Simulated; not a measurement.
# Cu2Ho2As4, a composed functional: a self-consistent calculation at fixed positions

Program: an electronic-structure code (development build), plane waves with its own PAW datasets. The cell is a known structure type with other elements put in, at an estimated volume. It was generated, and needn't be a real material.

## Input

Lengths are in Å, energies in eV and positions fractional. Keys for the starting density, mixing and convergence are left out.

```yaml
crystal:
  lattice:
    - [3.856074, 0.0, 0.0]
    - [0.0, 3.856074, 0.0]
    - [0.0, 0.0, 9.778691]
  atoms:
    - { symbol: Cu, position: [0.75, 0.25, 0.5] }
    - { symbol: Cu, position: [0.25, 0.75, 0.5] }
    - { symbol: Ho, position: [0.25, 0.25, 0.23624] }
    - { symbol: Ho, position: [0.75, 0.75, 0.76376] }
    - { symbol: As, position: [0.75, 0.25, 0.0] }
    - { symbol: As, position: [0.25, 0.75, 0.0] }
    - { symbol: As, position: [0.75, 0.75, 0.33484] }
    - { symbol: As, position: [0.25, 0.25, 0.66516] }
kpoints:
  mp_grid: { grid: [5, 5, 2], shift: [0.0, 0.0, 0.0] }
magnetization:
  spin_polarized: false
scf:
  occupations: { method: fermi_dirac, width: 0.0248 }
  lower_state_search: "off"
hamiltonian:
  pseudopotentials: { kind: paw }
  xc:
    exchange: { pbe: { weight: 1.0, kappa: 1.038, mu: 0.25 } }
    correlation: { pbe: { weight: 1.0, beta: 0.0322 } }
basis:
  ecutwfc: 420
```

## Result

- Free energy: -55620.6855 eV per cell, -6952.5857 eV per atom (its zero depends on the PAW datasets)
- Energy extrapolated to zero smearing: -55620.6228 eV per cell
- Valence electrons: 140
- k-points at the start of the run: 12
- Spin: not polarised

Electrons near each atom are the smooth valence density's integral over a sphere (radii in Å: Cu 1.40, Ho 1.40, As 1.40). The spheres may overlap, only waves up to 11 Å⁻¹ are summed, and the values aren't ionic charges.

| Atom | Electrons |
|---|---|
| Cu 1 | 18.70 |
| Cu 2 | 18.70 |
| Ho 3 | 19.07 |
| Ho 4 | 19.07 |
| As 5 | 14.09 |
| As 6 | 14.09 |
| As 7 | 14.34 |
| As 8 | 14.34 |

Long-wave Fourier components of the smooth valence density, as its integral over the cell times exp(-iG·r), in electrons:

| h k l | d, Å | Re | Im |
|---|---|---|---|
| 0 0 1 | 9.779 | -19.4 | 0.00 |
| 0 0 2 | 4.889 | 12.8 | 0.00 |
| 0 1 1 | 3.587 | -10.8 | 0.00 |
| 0 1 -1 | 3.587 | 10.8 | 0.00 |
| 1 0 1 | 3.587 | -10.8 | 0.00 |
| 1 0 -1 | 3.587 | 10.8 | 0.00 |
| 0 0 3 | 3.260 | 4.75 | 0.00 |
| 0 1 2 | 3.028 | -22.5 | 0.00 |
| 0 1 -2 | 3.028 | 22.5 | 0.00 |
| 1 0 2 | 3.028 | -22.5 | 0.00 |
| 1 0 -2 | 3.028 | 22.5 | 0.00 |
| 1 1 0 | 2.727 | 2.57 | 0.00 |
| 1 -1 0 | 2.727 | -2.57 | 0.00 |
| 1 1 1 | 2.627 | -1.76 | 0.00 |

A later search on this cell and these settings reached a state 2.5 meV per atom lower, so the state above isn't the ground state.
